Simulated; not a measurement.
# Si2Cu2Pr2, r2SCAN +U: a self-consistent calculation at fixed positions

Program: an electronic-structure code (development build), plane waves with its own PAW datasets. The cell is strained, with displaced atoms. It was generated, and needn't be a real material.

## Input

Lengths are in Å, energies in eV and positions fractional. Keys for the starting density, mixing and convergence are left out.

```yaml
crystal:
  lattice:
    - [4.276492, -0.073036, 0.010576]
    - [-2.201497, 3.608888, 0.026002]
    - [0.019809, 0.067675, 7.772399]
  atoms:
    - { symbol: Si, position: [0.329866, 0.643497, 0.727727] }
    - { symbol: Si, position: [0.696684, 0.283748, 0.180035] }
    - { symbol: Cu, position: [0.293826, 0.652202, 0.248888], spin: 1.0 }
    - { symbol: Cu, position: [0.667235, 0.339491, 0.750093], spin: -1.0 }
    - { symbol: Pr, position: [0.962523, 0.035769, 0.992347], spin: 2.0 }
    - { symbol: Pr, position: [0.056383, 0.979096, 0.519293], spin: -2.0 }
kpoints:
  mp_grid: { grid: [5, 5, 3], shift: [0.0, 0.5, 0.5] }
magnetization:
  spin_polarized: true
scf:
  occupations: { method: fermi_dirac }
hamiltonian:
  pseudopotentials: { kind: paw }
  xc: r2scan
  hubbard:
    projectors: atomic
    sites:
      - { species: Cu, l: d, u_eff: 5.78 }
      - { species: Pr, l: f, u_eff: 7.23 }
basis:
  ecutwfc: 500
```

## Result

- Free energy: -28437.7376 eV per cell, -4739.6229 eV per atom (its zero depends on the PAW datasets)
- Energy extrapolated to zero smearing: -28437.7143 eV per cell
- Valence electrons: 72
- k-points at the start of the run: 38
- Spin: collinear
- Total spin moment of the cell: about 0.0 μB

Electrons near each atom are the smooth valence density's integral over a sphere (radii in Å: Si 1.40, Cu 1.40, Pr 1.40). The spheres may overlap, only waves up to 11 Å⁻¹ are summed, and the values aren't ionic charges. The spin moments are the program's own, from other spheres that don't overlap.

| Atom | Electrons | Spin moment, μB |
|---|---|---|
| Si 1 | 3.57 | 0.01 |
| Si 2 | 3.66 | 0.01 |
| Cu 3 | 18.78 | 0.00 |
| Cu 4 | 18.86 | 0.00 |
| Pr 5 | 10.59 | 1.92 |
| Pr 6 | 10.39 | -2.00 |

Long-wave Fourier components of the smooth valence density, as the integral over the cell of the density times exp(-iG·r), in electrons:

| h k l | d, Å | Re | Im |
|---|---|---|---|
| 0 0 1 | 7.771 | 1.21 | 2.17 |
| 0 0 2 | 3.886 | -20.5 | -3.45 |
| 1 -1 0 | 3.725 | -6.90 | -1.06 |
| 1 0 0 | 3.612 | -0.10 | -2.17 |
| 0 1 0 | 3.570 | -5.21 | -1.43 |
| 1 -1 -1 | 3.365 | -24.1 | 1.35 |
| 1 -1 1 | 3.353 | 23.2 | 9.33 |
| 1 0 1 | 3.293 | -25.0 | 1.65 |
| 0 1 1 | 3.266 | 22.8 | -1.84 |
| 1 0 -1 | 3.259 | 25.3 | 6.98 |
| 0 1 -1 | 3.223 | -22.8 | -3.94 |
| 1 -1 -2 | 2.695 | 24.7 | 0.74 |
| 1 -1 2 | 2.683 | 23.4 | 1.23 |
| 1 0 2 | 2.664 | 19.4 | 0.75 |

This state isn't known to be the ground state. An open f shell has many self-consistent states, and a run often ends in a higher one.
